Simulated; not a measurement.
# YNi2Sn, a composed functional: a self-consistent calculation at fixed positions

Program: an electronic-structure code (development build), plane waves with its own PAW datasets. The cell is a known structure type with other elements put in, then strained and with its atoms displaced. It was generated, and needn't be a real material.

## Input

Lengths are in Å, energies in eV and positions fractional. Keys for the starting density, mixing and convergence are left out.

```yaml
crystal:
  lattice:
    - [-0.070298, 3.249133, 3.394921]
    - [3.290421, 0.050849, 3.273774]
    - [3.313986, 3.151551, 0.027284]
  atoms:
    - { symbol: "Y", position: [0.538588, 0.499133, 0.455281] }
    - { symbol: Ni, position: [0.254928, 0.257513, 0.221083] }
    - { symbol: Ni, position: [0.767156, 0.736147, 0.769778] }
    - { symbol: Sn, position: [0.994597, 0.017579, 0.008662] }
kpoints:
  mp_grid: { grid: [5, 5, 5], shift: [0.5, 0.0, 0.5] }
magnetization:
  spin_polarized: false
scf:
  occupations: { method: fermi_dirac }
  lower_state_search: "off"
hamiltonian:
  pseudopotentials: { kind: paw }
  xc: { exchange: rpw86, correlation: none }
basis:
  ecutwfc: 420
```

## Result

- Free energy: -21495.9264 eV per cell, -5373.9816 eV per atom (its zero depends on the PAW datasets)
- Energy extrapolated to zero smearing: -21495.8821 eV per cell
- Valence electrons: 61
- k-points at the start of the run: 63
- Spin: not polarised

Electrons near each atom are the smooth valence density's integral over a sphere (radii in Å: Y 1.40, Ni 1.38, Sn 1.40). The spheres may overlap, only waves up to 11 Å⁻¹ are summed, and the values aren't ionic charges.

| Atom | Electrons |
|---|---|
| Y 1 | 9.07 |
| Ni 2 | 17.57 |
| Ni 3 | 17.60 |
| Sn 4 | 12.39 |

Long-wave Fourier components of the smooth valence density, as its integral over the cell times exp(-iG·r), in electrons:

| h k l | d, Å | Re | Im |
|---|---|---|---|
| 1 0 0 | 3.893 | 4.43 | 1.90 |
| 1 1 1 | 3.786 | -0.75 | -1.48 |
| 0 0 1 | 3.738 | 7.88 | -2.23 |
| 0 1 0 | 3.706 | 0.99 | -1.13 |
| 0 1 1 | 3.336 | -14.1 | -1.17 |
| 1 1 0 | 3.317 | -14.0 | -0.67 |
| 1 0 1 | 3.172 | -13.4 | 1.17 |
| 1 0 -1 | 2.385 | 33.4 | -3.66 |
| 2 1 1 | 2.346 | 33.3 | -3.45 |
| 1 2 1 | 2.320 | 33.2 | -1.32 |
| 1 -1 0 | 2.314 | 33.0 | -2.09 |
| 1 1 2 | 2.284 | 31.8 | 0.18 |
| 0 1 -1 | 2.242 | 31.7 | -1.46 |
| 2 1 0 | 2.037 | 2.51 | 1.15 |

This state isn't known to be the ground state.
